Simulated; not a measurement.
# Au8Se16Na8, r2SCAN: a self-consistent calculation at fixed positions

Program: an electronic-structure code (development build), plane waves with its own PAW datasets. The cell is a slab in vacuum. It was generated, and needn't be a real material.

## Input

Lengths are in Å, energies in eV and positions fractional. Keys for the starting density, mixing and convergence are left out.

```yaml
crystal:
  lattice:
    - [6.560309, 0.0, 0.0]
    - [-1.541244, -6.464879, 0.0]
    - [0.0, 0.0, 31.95101827]
  atoms:
    - { symbol: Au, position: [0.269676, 0.007184, 0.4646174] }
    - { symbol: Au, position: [0.312355, 0.992104, 0.73024577] }
    - { symbol: Au, position: [0.807838, 0.479265, 0.33638469] }
    - { symbol: Au, position: [0.829776, 0.478994, 0.60131083] }
    - { symbol: Au, position: [0.820617, 0.977574, 0.40546877] }
    - { symbol: Au, position: [0.89687, 0.998697, 0.66095382] }
    - { symbol: Au, position: [0.217788, 0.506301, 0.27597674] }
    - { symbol: Au, position: [0.282518, 0.505662, 0.53184729] }
    - { symbol: Se, position: [0.40345, 0.243894, 0.26603221] }
    - { symbol: Se, position: [0.501076, 0.243974, 0.52395501] }
    - { symbol: Se, position: [0.613529, 0.266036, 0.39149609] }
    - { symbol: Se, position: [0.67643, 0.24516, 0.65556657] }
    - { symbol: Se, position: [0.625504, 0.757839, 0.35104901] }
    - { symbol: Se, position: [0.663631, 0.746231, 0.61090538] }
    - { symbol: Se, position: [0.45967, 0.747325, 0.48053953] }
    - { symbol: Se, position: [0.523289, 0.757876, 0.73396779] }
    - { symbol: Na, position: [0.32777, 0.503225, 0.40205138] }
    - { symbol: Na, position: [0.388503, 0.49868, 0.65918881] }
    - { symbol: Na, position: [0.721382, 0.992759, 0.27153209] }
    - { symbol: Na, position: [0.79678, 0.030541, 0.53173088] }
    - { symbol: Na, position: [0.809033, 0.539512, 0.4730063] }
    - { symbol: Na, position: [0.81888, 0.49349, 0.73369189] }
    - { symbol: Na, position: [0.314158, 0.977167, 0.34621432] }
    - { symbol: Na, position: [0.350151, 0.991022, 0.6023328] }
    - { symbol: Se, position: [0.044233, 0.220936, 0.45287309] }
    - { symbol: Se, position: [0.096572, 0.217446, 0.71349216] }
    - { symbol: Se, position: [0.054515, 0.282196, 0.32675763] }
    - { symbol: Se, position: [0.081464, 0.308705, 0.58626403] }
    - { symbol: Se, position: [0.06467, 0.814294, 0.41657587] }
    - { symbol: Se, position: [0.11702, 0.801339, 0.67729093] }
    - { symbol: Se, position: [0.989744, 0.717297, 0.29293066] }
    - { symbol: Se, position: [0.038088, 0.736014, 0.54804683] }
kpoints:
  mp_grid: { grid: [3, 3, 1], shift: [0.5, 0.0, 0.0] }
magnetization:
  spin_polarized: false
scf:
  occupations: { method: fermi_dirac }
  lower_state_search: "off"
hamiltonian:
  pseudopotentials: { kind: paw }
  xc: r2scan
efield:
  axis: 3
  dipole_correction: true
  amplitude: -0.162
basis:
  ecutwfc: 500
```

## Result

- Free energy: -204876.9229 eV per cell, -6402.4038 eV per atom (its zero depends on the PAW datasets)
- Energy extrapolated to zero smearing: -204876.8730 eV per cell
- Valence electrons: 480
- k-points at the start of the run: 5
- Spin: not polarised

Electrons near each atom are the smooth valence density's integral over a sphere (radii in Å: Au 1.40, Se 1.40, Na 1.40). The spheres may overlap, only waves up to 11 Å⁻¹ are summed, and the values aren't ionic charges.

| Atom | Electrons |
|---|---|
| Au 1 | 18.22 |
| Au 2 | 18.11 |
| Au 3 | 18.27 |
| Au 4 | 18.25 |
| Au 5 | 18.23 |
| Au 6 | 18.21 |
| Au 7 | 18.10 |
| Au 8 | 18.06 |
| Se 9 | 15.03 |
| Se 10 | 15.07 |
| Se 11 | 15.15 |
| Se 12 | 15.24 |
| Se 13 | 15.22 |
| Se 14 | 15.27 |
| Se 15 | 15.25 |
| Se 16 | 15.11 |
| Na 17 | 8.34 |
| Na 18 | 8.36 |
| Na 19 | 8.17 |
| Na 20 | 8.32 |
| Na 21 | 8.27 |
| Na 22 | 8.18 |
| Na 23 | 8.34 |
| Na 24 | 8.28 |
| Se 25 | 15.29 |
| Se 26 | 15.24 |
| Se 27 | 15.29 |
| Se 28 | 15.40 |
| Se 29 | 15.70 |
| Se 30 | 15.42 |
| Se 31 | 15.45 |
| Se 32 | 15.06 |

Long-wave Fourier components of the smooth valence density, as the integral over the cell of the density times exp(-iG·r), in electrons:

| h k l | d, Å | Re | Im |
|---|---|---|---|
| 0 0 1 | 31.951 | -295 | 2.61 |
| 0 0 2 | 15.976 | -18.3 | 2.16 |
| 0 0 3 | 10.650 | 104 | -5.65 |
| 0 0 4 | 7.988 | 11.1 | 1.06 |
| 0 1 0 | 6.465 | 4.53 | 1.23 |
| 0 0 5 | 6.390 | -59.3 | 1.63 |
| 1 0 0 | 6.381 | 29.9 | -12.0 |
| 0 1 1 | 6.337 | -12.0 | 23.8 |
| 0 1 -1 | 6.337 | 7.38 | -26.4 |
| 1 0 1 | 6.258 | -21.6 | -3.78 |
| 1 0 -1 | 6.258 | -22.4 | 4.69 |
| 0 1 2 | 5.993 | -3.50 | 6.48 |
| 0 1 -2 | 5.993 | 3.10 | -3.76 |
| 1 0 2 | 5.926 | -3.56 | -2.05 |

This state isn't known to be the ground state.
